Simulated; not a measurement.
# Ge2Mn2I, r2SCAN: a self-consistent calculation at fixed positions

Program: an electronic-structure code (development build), plane waves with its own PAW datasets. The cell is a crystal's, with a point defect. It was generated, and needn't be a real material.

## Input

Lengths are in Å, energies in eV and positions fractional. Keys for the starting density, mixing and convergence are left out.

```yaml
crystal:
  lattice:
    - [-0.048543, 4.272198, 0.028284]
    - [4.154599, -0.048543, -0.050093]
    - [2.120803, 2.073559, -5.639228]
  atoms:
    - { symbol: Ge, position: [0.451639, 0.355019, 0.235634] }
    - { symbol: Ge, position: [0.611258, 0.607999, 0.73581] }
    - { symbol: Mn, position: [0.760223, 0.224154, 0.49134] }
    - { symbol: Mn, position: [0.215213, 0.768553, 0.519148] }
    - { symbol: I, position: [0.961754, 0.978467, 0.008932] }
kpoints:
  mp_grid: { grid: [5, 5, 3], shift: [0.0, 0.0, 0.0] }
magnetization:
  spin_polarized: false
scf:
  occupations: { method: cold, width: 0.0119 }
  lower_state_search: "off"
hamiltonian:
  pseudopotentials: { kind: paw }
  xc: r2scan
basis:
  ecutwfc: 500
```

## Result

- Free energy: -23936.1163 eV per cell, -4787.2233 eV per atom (its zero depends on the PAW datasets)
- Energy extrapolated to zero smearing: -23936.1163 eV per cell
- Valence electrons: 75
- k-points at the start of the run: 38
- Spin: not polarised

Electrons near each atom are the smooth valence density's integral over a sphere (radii in Å: Ge 1.40, Mn 1.40, I 1.40). The spheres may overlap, only waves up to 11 Å⁻¹ are summed, and the values aren't ionic charges.

| Atom | Electrons |
|---|---|
| Ge 1 | 12.99 |
| Ge 2 | 13.06 |
| Mn 3 | 14.42 |
| Mn 4 | 14.38 |
| I 5 | 15.00 |

Long-wave Fourier components of the smooth valence density, as its integral over the cell times exp(-iG·r), in electrons:

| h k l | d, Å | Re | Im |
|---|---|---|---|
| 0 0 1 | 5.627 | -12.2 | 0.10 |
| 1 0 0 | 4.011 | -3.75 | 7.02 |
| 1 0 1 | 3.976 | 0.21 | 3.30 |
| 0 1 1 | 3.927 | -8.65 | -2.19 |
| 0 1 0 | 3.866 | 0.11 | -0.08 |
| 1 -1 0 | 3.012 | 7.70 | -5.79 |
| 1 1 1 | 2.944 | 7.40 | 1.88 |
| 1 0 -1 | 2.837 | 13.4 | -0.28 |
| 0 1 2 | 2.817 | 28.3 | 3.77 |
| 0 0 2 | 2.813 | 10.9 | -5.73 |
| 1 0 2 | 2.800 | 25.0 | 0.86 |
| 0 1 -1 | 2.751 | 21.2 | 2.10 |
| 1 -1 -1 | 2.685 | 31.7 | 1.04 |
| 1 -1 1 | 2.627 | 22.4 | 2.03 |

This state isn't known to be the ground state.
